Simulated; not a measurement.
# Pt4Ga4Mg2, r2SCAN with spin-orbit coupling: a self-consistent calculation at fixed positions

Program: an electronic-structure code (development build), plane waves with its own PAW datasets. The cell is a known structure type with other elements put in, then strained and with its atoms displaced. It was generated, and needn't be a real material.

## Input

Lengths are in Å, energies in eV and positions fractional. Keys for the starting density, mixing and convergence are left out.

```yaml
crystal:
  lattice:
    - [7.179793, -0.07636, 0.062164]
    - [-0.07636, 6.334505, -0.149788]
    - [0.034015, -0.081962, 3.864911]
  atoms:
    - { symbol: Pt, position: [0.17782, 0.664075, 0.481979] }
    - { symbol: Pt, position: [0.3106, 0.174521, 0.477911] }
    - { symbol: Pt, position: [0.81895, 0.323131, 0.487364] }
    - { symbol: Pt, position: [0.722159, 0.871438, 0.526719] }
    - { symbol: Ga, position: [0.397547, 0.863937, 0.977447] }
    - { symbol: Ga, position: [0.129467, 0.379931, 0.033843] }
    - { symbol: Ga, position: [0.639418, 0.160799, 0.995105] }
    - { symbol: Ga, position: [0.889015, 0.582203, 0.068636] }
    - { symbol: Mg, position: [0.005813, 0.982651, 0.979815] }
    - { symbol: Mg, position: [0.494829, 0.532853, 0.980858] }
kpoints:
  mp_grid: { grid: [3, 3, 5], shift: [0.0, 0.5, 0.5] }
magnetization:
  noncollinear: true
  spin_orbit: true
scf:
  occupations: { method: fermi_dirac }
hamiltonian:
  pseudopotentials: { kind: paw_fr }
  xc: r2scan
basis:
  ecutwfc: 500
```

## Result

- Free energy: -69052.7639 eV per cell, -6905.2764 eV per atom (its zero depends on the PAW datasets)
- Energy extrapolated to zero smearing: -69052.7060 eV per cell
- Valence electrons: 144
- k-points at the start of the run: 23
- Spin: spinor wavefunctions, with every site's spin moment under 0.01 μB

Electrons near each atom are the smooth valence density's integral over a sphere (radii in Å: Pt 1.40, Ga 1.40, Mg 1.40). The spheres may overlap, only waves up to 11 Å⁻¹ are summed, and the values aren't ionic charges.

| Atom | Electrons |
|---|---|
| Pt 1 | 16.93 |
| Pt 2 | 16.82 |
| Pt 3 | 17.05 |
| Pt 4 | 16.87 |
| Ga 5 | 12.14 |
| Ga 6 | 12.43 |
| Ga 7 | 12.27 |
| Ga 8 | 12.42 |
| Mg 9 | 8.95 |
| Mg 10 | 9.06 |

Long-wave Fourier components of the smooth valence density, as its integral over the cell times exp(-iG·r), in electrons:

| h k l | d, Å | Re | Im |
|---|---|---|---|
| 1 0 0 | 7.178 | 5.28 | 1.42 |
| 0 1 0 | 6.329 | -1.62 | -3.78 |
| 1 -1 0 | 4.800 | -20.0 | 3.96 |
| 1 1 0 | 4.696 | -12.0 | 4.90 |
| 0 0 1 | 3.861 | 2.79 | -4.94 |
| 2 0 0 | 3.589 | -19.5 | 3.64 |
| 1 0 1 | 3.425 | -6.65 | -7.35 |
| 1 0 -1 | 3.377 | -2.26 | 5.65 |
| 0 1 -1 | 3.364 | -2.04 | -6.09 |
| 0 1 1 | 3.233 | -8.10 | 9.44 |
| 0 2 0 | 3.164 | -5.86 | 1.98 |
| 2 -1 0 | 3.152 | -4.07 | -6.59 |
| 2 1 0 | 3.093 | -4.76 | 7.44 |
| 1 -1 1 | 3.077 | -3.34 | 5.19 |

This state isn't known to be the ground state.
